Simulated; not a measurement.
# Mn4Ge4Er4, PBEsol +U: a self-consistent calculation at fixed positions

Program: an electronic-structure code (development build), plane waves with its own PAW datasets. The cell matches entry 1533946 of the Crystallography Open Database, at 0.992 times its volume per atom.

## Input

Lengths are in Å, energies in eV and positions fractional. Keys for the starting density, mixing and convergence are left out.

```yaml
crystal:
  lattice:
    - [6.960613, 0.0, 0.0]
    - [0.0, 4.068253, 0.0]
    - [0.0, 0.0, 8.069683]
  atoms:
    - { symbol: Mn, position: [0.1377, 0.25, 0.0574] }
    - { symbol: Mn, position: [0.3623, 0.75, 0.5574] }
    - { symbol: Mn, position: [0.6377, 0.25, 0.4426] }
    - { symbol: Mn, position: [0.8623, 0.75, 0.9426] }
    - { symbol: Ge, position: [0.269, 0.25, 0.3756] }
    - { symbol: Ge, position: [0.231, 0.75, 0.8756] }
    - { symbol: Ge, position: [0.769, 0.25, 0.1244] }
    - { symbol: Ge, position: [0.731, 0.75, 0.6244] }
    - { symbol: Er, position: [0.0276, 0.25, 0.678] }
    - { symbol: Er, position: [0.4724, 0.75, 0.178] }
    - { symbol: Er, position: [0.5276, 0.25, 0.822] }
    - { symbol: Er, position: [0.9724, 0.75, 0.322] }
kpoints:
  mp_grid: { grid: [3, 5, 3], shift: [0.0, 0.0, 0.5] }
magnetization:
  spin_polarized: false
scf:
  occupations: { method: cold, width: 0.061 }
hamiltonian:
  pseudopotentials: { kind: paw }
  xc: pbesol
  hubbard:
    projectors: all-electron-ortho-atomic
    sites:
      - { species: Er, l: f, u_eff: 3.0 }
      - { species: Mn, l: d, u_eff: 3.53 }
basis:
  ecutwfc: 420
```

## Result

- Free energy: -80358.6287 eV per cell, -6696.5524 eV per atom (its zero depends on the PAW datasets)
- Energy extrapolated to zero smearing: -80358.6273 eV per cell
- Valence electrons: 204
- k-points at the start of the run: 23 (the crystal's symmetry wasn't imposed)
- Spin: not polarised

Electrons near each atom are the smooth valence density's integral over a sphere (radii in Å: Mn 1.40, Ge 1.40, Er 1.40). The spheres may overlap, only waves up to 11 Å⁻¹ are summed, and the values aren't ionic charges.

| Atom | Electrons |
|---|---|
| Mn 1 | 14.35 |
| Mn 2 | 14.35 |
| Mn 3 | 14.35 |
| Mn 4 | 14.35 |
| Ge 5 | 13.12 |
| Ge 6 | 13.12 |
| Ge 7 | 13.12 |
| Ge 8 | 13.12 |
| Er 9 | 20.09 |
| Er 10 | 20.09 |
| Er 11 | 20.09 |
| Er 12 | 20.09 |

Eigenvalues of the Hubbard occupation matrices (for one spin):

- Mn 1 3d: 0.17 0.24 0.78 0.87 0.87
- Mn 2 3d: 0.17 0.24 0.78 0.87 0.87
- Mn 3 3d: 0.17 0.24 0.78 0.87 0.87
- Mn 4 3d: 0.17 0.24 0.78 0.87 0.87
- Er 9 4f: 0.01 0.96 0.96 0.98 0.99 0.99 0.99
- Er 10 4f: 0.01 0.96 0.96 0.98 0.99 0.99 0.99
- Er 11 4f: 0.01 0.96 0.96 0.98 0.99 0.99 0.99
- Er 12 4f: 0.01 0.96 0.96 0.98 0.99 0.99 0.99

Long-wave Fourier components of the smooth valence density, as its integral over the cell times exp(-iG·r), in electrons:

| h k l | d, Å | Re | Im |
|---|---|---|---|
| 1 0 1 | 5.271 | 3.65 | 0.00 |
| 1 0 -1 | 5.271 | 3.65 | 0.00 |
| 0 0 2 | 4.035 | -5.62 | 0.00 |
| 0 1 1 | 3.633 | 11.9 | 0.00 |
| 0 1 -1 | 3.633 | -11.9 | 0.00 |
| 1 0 2 | 3.491 | 10.3 | 0.00 |
| 1 0 -2 | 3.491 | -10.3 | 0.00 |
| 2 0 0 | 3.480 | 11.9 | 0.00 |
| 1 1 1 | 3.220 | 2.14 | 0.00 |
| 1 1 -1 | 3.220 | 2.14 | 0.00 |
| 1 -1 1 | 3.220 | -2.14 | 0.00 |
| 1 -1 -1 | 3.220 | -2.14 | 0.00 |
| 2 0 1 | 3.196 | 10.2 | 0.00 |
| 2 0 -1 | 3.196 | -10.2 | 0.00 |

This state isn't known to be the ground state.
